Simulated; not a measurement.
# Se4Nd4, r2SCAN: a self-consistent calculation at fixed positions

Program: an electronic-structure code (development build), plane waves with its own PAW datasets. The cell is strained, with displaced atoms. It was generated, and needn't be a real material.

## Input

Lengths are in Å, energies in eV and positions fractional. Keys for the starting density, mixing and convergence are left out.

```yaml
crystal:
  lattice:
    - [-2.903829, 2.941625, 5.872057]
    - [2.923606, -2.910637, 5.866452]
    - [2.934514, 2.946927, 0.012691]
  atoms:
    - { symbol: Se, position: [0.237494, 0.243027, 0.978334] }
    - { symbol: Se, position: [0.23685, 0.769802, 0.464832] }
    - { symbol: Se, position: [0.745554, 0.249648, 0.469121] }
    - { symbol: Se, position: [0.732796, 0.724525, 0.974059] }
    - { symbol: Nd, position: [0.984446, 0.015603, 0.997877] }
    - { symbol: Nd, position: [0.024536, 0.49275, 0.553881] }
    - { symbol: Nd, position: [0.491098, 0.001222, 0.465348] }
    - { symbol: Nd, position: [0.490633, 0.495825, 0.06377] }
kpoints:
  mp_grid: { grid: [3, 3, 4], shift: [0.5, 0.0, 0.5] }
magnetization:
  spin_polarized: false
scf:
  occupations: { method: fermi_dirac }
  lower_state_search: standard
hamiltonian:
  pseudopotentials: { kind: paw }
  xc: r2scan
basis:
  ecutwfc: 500
```

## Result

- Free energy: -51298.6160 eV per cell, -6412.3270 eV per atom (its zero depends on the PAW datasets)
- Energy extrapolated to zero smearing: -51297.9567 eV per cell
- Valence electrons: 120
- k-points at the start of the run: 18
- Spin: not polarised

Electrons near each atom are the smooth valence density's integral over a sphere (radii in Å: Se 1.40, Nd 1.40). The spheres may overlap, only waves up to 11 Å⁻¹ are summed, and the values aren't ionic charges.

| Atom | Electrons |
|---|---|
| Se 1 | 15.37 |
| Se 2 | 15.31 |
| Se 3 | 15.33 |
| Se 4 | 15.25 |
| Nd 5 | 11.63 |
| Nd 6 | 11.64 |
| Nd 7 | 11.61 |
| Nd 8 | 11.64 |

Long-wave Fourier components of the smooth valence density, as the integral over the cell of the density times exp(-iG·r), in electrons:

| h k l | d, Å | Re | Im |
|---|---|---|---|
| 1 0 0 | 6.759 | 0.21 | -2.01 |
| 0 1 0 | 6.750 | 0.11 | -2.38 |
| 1 1 0 | 5.869 | 0.63 | -4.11 |
| 0 0 1 | 4.159 | 0.27 | -3.88 |
| 1 -1 0 | 4.129 | 0.32 | 0.07 |
| 1 0 1 | 3.553 | -0.54 | 9.12 |
| 0 1 1 | 3.541 | -2.50 | -2.30 |
| 0 1 -1 | 3.541 | -2.60 | 1.16 |
| 2 1 0 | 3.538 | 2.10 | 3.09 |
| 1 2 0 | 3.534 | 5.45 | -1.74 |
| 1 0 -1 | 3.531 | 0.47 | -5.51 |
| 1 1 1 | 3.403 | -16.3 | -16.3 |
| 1 1 -1 | 3.384 | -17.5 | 7.82 |
| 2 0 0 | 3.379 | -17.0 | -6.08 |

This state isn't known to be the ground state. Spin polarisation was switched off, and a magnetic state may lie much lower.
